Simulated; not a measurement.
# Sc2Si2Sm2, r2SCAN: a self-consistent calculation at fixed positions

Program: an electronic-structure code (development build), plane waves with its own PAW datasets. The cell matches entry 1536911 of the Crystallography Open Database, at 0.961 times its volume per atom.

## Input

Lengths are in Å, energies in eV and positions fractional. Keys for the starting density, mixing and convergence are left out.

```yaml
crystal:
  lattice:
    - [-2.09969375, 2.09969375, 7.67831603]
    - [2.09969375, -2.09969375, 7.67831603]
    - [2.09969375, 2.09969375, -7.67831603]
  atoms:
    - { symbol: Sc, position: [0.5, 0.0, 0.5] }
    - { symbol: Sc, position: [0.0, 0.5, 0.5] }
    - { symbol: Si, position: [0.12, 0.12, 0.0] }
    - { symbol: Si, position: [0.88, 0.88, 0.0] }
    - { symbol: Sm, position: [0.3249, 0.3249, 0.0], spin: 5.0 }
    - { symbol: Sm, position: [0.6751, 0.6751, 0.0], spin: 5.0 }
kpoints:
  mp_grid: { grid: [5, 5, 6], shift: [0.0, 0.0, 0.0] }
magnetization:
  spin_polarized: true
scf:
  occupations: { method: methfessel_paxton, width: 0.0717 }
hamiltonian:
  pseudopotentials: { kind: paw }
  xc: r2scan
basis:
  ecutwfc: 500
```

## Result

- Free energy: -22079.2322 eV per cell, -3679.8720 eV per atom (its zero depends on the PAW datasets)
- Energy extrapolated to zero smearing: -22079.2325 eV per cell
- Valence electrons: 62
- k-points at the start of the run: 76 (the crystal's symmetry wasn't imposed)
- Spin: collinear
- Total spin moment of the cell: about 12.3 μB

Electrons near each atom are the smooth valence density's integral over a sphere (radii in Å: Sc 1.40, Si 1.40, Sm 1.40). The spheres may overlap, only waves up to 11 Å⁻¹ are summed, and the values aren't ionic charges. The spin moments are the program's own, from other spheres that don't overlap.

| Atom | Electrons | Spin moment, μB |
|---|---|---|
| Sc 1 | 9.66 | 0.13 |
| Sc 2 | 9.66 | 0.13 |
| Si 3 | 3.46 | -0.10 |
| Si 4 | 3.46 | -0.10 |
| Sm 5 | 13.74 | 5.61 |
| Sm 6 | 13.74 | 5.61 |

Long-wave Fourier components of the smooth valence density, as its integral over the cell times exp(-iG·r), in electrons:

| h k l | d, Å | Re | Im |
|---|---|---|---|
| 1 1 -1 | 7.678 | 3.48 | 0.00 |
| 0 1 0 | 4.051 | -6.96 | 0.00 |
| 0 1 -1 | 4.051 | -6.95 | 0.00 |
| 1 0 0 | 4.051 | -6.96 | 0.00 |
| 1 0 -1 | 4.051 | -6.95 | 0.00 |
| 2 2 -2 | 3.839 | 4.62 | 0.00 |
| 1 2 -2 | 3.247 | 16.6 | 0.01 |
| 1 2 -1 | 3.247 | 16.6 | 0.01 |
| 2 1 -2 | 3.247 | 16.6 | -0.01 |
| 2 1 -1 | 3.247 | 16.6 | -0.01 |
| 0 0 1 | 2.969 | 7.00 | 0.00 |
| 1 -1 0 | 2.969 | 7.03 | -0.03 |
| 0 2 -1 | 2.769 | -21.0 | -0.02 |
| 1 1 0 | 2.769 | -21.0 | 0.00 |

This state isn't known to be the ground state. An open f shell has many self-consistent states, and a run often ends in a higher one.
